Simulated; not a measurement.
# Ru2K2O8, a composed functional: a self-consistent calculation at fixed positions

Program: an electronic-structure code (development build), plane waves with its own PAW datasets. The cell matches entry 1008130 of the Crystallography Open Database, at 1.045 times its volume per atom.

## Input

Lengths are in Å, energies in eV and positions fractional. Keys for the starting density, mixing and convergence are left out.

```yaml
crystal:
  lattice:
    - [-2.84612797, 2.84612797, 6.59191451]
    - [2.84612797, -2.84612797, 6.59191451]
    - [2.84612797, 2.84612797, -6.59191451]
  atoms:
    - { symbol: Ru, position: [0.0, 0.0, 0.0] }
    - { symbol: Ru, position: [0.75, 0.25, 0.5] }
    - { symbol: K, position: [0.5, 0.5, 0.0] }
    - { symbol: K, position: [0.25, 0.75, 0.5] }
    - { symbol: O, position: [0.19, 0.317, 0.361] }
    - { symbol: O, position: [0.067, 0.206, 0.627] }
    - { symbol: O, position: [0.956, 0.829, 0.639] }
    - { symbol: O, position: [0.579, 0.44, 0.373] }
    - { symbol: O, position: [0.56, 0.933, 0.139] }
    - { symbol: O, position: [0.683, 0.044, 0.873] }
    - { symbol: O, position: [0.794, 0.421, 0.861] }
    - { symbol: O, position: [0.171, 0.81, 0.127] }
kpoints:
  mp_grid: { grid: [4, 4, 5], shift: [0.5, 0.5, 0.0] }
magnetization:
  spin_polarized: false
scf:
  occupations: { method: fermi_dirac }
  lower_state_search: "off"
hamiltonian:
  pseudopotentials: { kind: paw }
  xc: { exchange: { rpbe: 0.49, pbe: 0.51 }, correlation: pbe }
basis:
  ecutwfc: 420
```

## Result

- Free energy: -19384.5536 eV per cell, -1615.3795 eV per atom (its zero depends on the PAW datasets)
- Energy extrapolated to zero smearing: -19384.3748 eV per cell
- Valence electrons: 98
- k-points at the start of the run: 40
- Spin: not polarised

Electrons near each atom are the smooth valence density's integral over a sphere (radii in Å: Ru 1.40, K 1.40, O 0.95). The spheres may overlap, only waves up to 11 Å⁻¹ are summed, and the values aren't ionic charges.

| Atom | Electrons |
|---|---|
| Ru 1 | 16.15 |
| Ru 2 | 16.15 |
| K 3 | 7.84 |
| K 4 | 7.84 |
| O 5 | 5.55 |
| O 6 | 5.55 |
| O 7 | 5.55 |
| O 8 | 5.55 |
| O 9 | 5.55 |
| O 10 | 5.55 |
| O 11 | 5.55 |
| O 12 | 5.55 |

Long-wave Fourier components of the smooth valence density, as its integral over the cell times exp(-iG·r), in electrons:

| h k l | d, Å | Re | Im |
|---|---|---|---|
| 0 1 0 | 5.226 | 10.1 | -10.1 |
| 0 1 -1 | 5.226 | 10.1 | 10.1 |
| 1 0 0 | 5.226 | 10.1 | 10.1 |
| 1 0 -1 | 5.226 | 10.1 | -10.1 |
| 1 2 -1 | 3.479 | 12.8 | 12.8 |
| 1 2 -2 | 3.479 | 12.8 | -12.8 |
| 2 1 -1 | 3.479 | 12.8 | -12.8 |
| 2 1 -2 | 3.479 | 12.8 | 12.8 |
| 0 2 -1 | 3.435 | 32.6 | 0.00 |
| 1 1 0 | 3.435 | 32.6 | 0.00 |
| 2 0 -1 | 3.435 | 32.6 | 0.00 |
| 1 1 -2 | 3.435 | 32.6 | 0.00 |
| 2 2 -2 | 3.296 | 21.4 | 0.00 |
| 1 -1 -1 | 2.846 | 12.2 | 0.00 |

This state isn't known to be the ground state.
